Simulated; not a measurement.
# F4Cs2Ag, PBE: a self-consistent calculation at fixed positions

Program: an electronic-structure code (development build), plane waves with its own PAW datasets. The cell matches entry 1509284 of the Crystallography Open Database, at 1.046 times its volume per atom.

## Input

Lengths are in Å, energies in eV and positions fractional. Keys for the starting density, mixing and convergence are left out.

```yaml
crystal:
  lattice:
    - [0.0, 4.650674, 0.0]
    - [4.650674, 0.0, 0.0]
    - [2.325337, 2.325337, -7.203926]
  atoms:
    - { symbol: F, position: [0.15, 0.15, 0.7] }
    - { symbol: F, position: [0.85, 0.85, 0.3] }
    - { symbol: Cs, position: [0.36, 0.36, 0.28] }
    - { symbol: Cs, position: [0.64, 0.64, 0.72] }
    - { symbol: F, position: [0.5, 0.0, 0.0] }
    - { symbol: F, position: [0.0, 0.5, 0.0] }
    - { symbol: Ag, position: [0.0, 0.0, 0.0] }
kpoints:
  mp_grid: { grid: [4, 4, 3], shift: [0.0, 0.0, 0.0] }
magnetization:
  spin_polarized: false
scf:
  occupations: { method: fermi_dirac }
  lower_state_search: "off"
hamiltonian:
  pseudopotentials: { kind: paw }
  xc: pbe
basis:
  ecutwfc: 420
```

## Result

- Free energy: -22169.1047 eV per cell, -3167.0150 eV per atom (its zero depends on the PAW datasets)
- Energy extrapolated to zero smearing: -22169.0702 eV per cell
- Valence electrons: 65
- k-points at the start of the run: 17
- Spin: not polarised

Electrons near each atom are the smooth valence density's integral over a sphere (radii in Å: F 0.96, Cs 1.40, Ag 1.40). The spheres may overlap, only waves up to 11 Å⁻¹ are summed, and the values aren't ionic charges.

| Atom | Electrons |
|---|---|
| F 1 | 6.64 |
| F 2 | 6.64 |
| Cs 3 | 6.69 |
| Cs 4 | 6.69 |
| F 5 | 6.64 |
| F 6 | 6.64 |
| Ag 7 | 17.83 |

Long-wave Fourier components of the smooth valence density, as its integral over the cell times exp(-iG·r), in electrons:

| h k l | d, Å | Re | Im |
|---|---|---|---|
| 0 0 1 | 7.204 | 24.2 | 0.00 |
| 0 1 0 | 4.426 | 16.2 | 0.00 |
| 0 1 1 | 4.426 | 16.2 | 0.00 |
| 1 0 0 | 4.426 | 16.2 | 0.00 |
| 1 0 1 | 4.426 | 16.2 | 0.00 |
| 0 0 2 | 3.602 | 8.57 | 0.00 |
| 0 1 2 | 3.341 | 8.75 | 0.00 |
| 0 1 -1 | 3.341 | 8.75 | 0.00 |
| 1 0 2 | 3.341 | 8.75 | 0.00 |
| 1 0 -1 | 3.341 | 8.75 | 0.00 |
| 1 1 1 | 3.288 | 20.5 | 0.00 |
| 1 -1 0 | 3.288 | 20.5 | 0.00 |
| 1 1 0 | 2.992 | -3.09 | 0.00 |
| 1 1 2 | 2.992 | -3.09 | 0.00 |

This state isn't known to be the ground state.
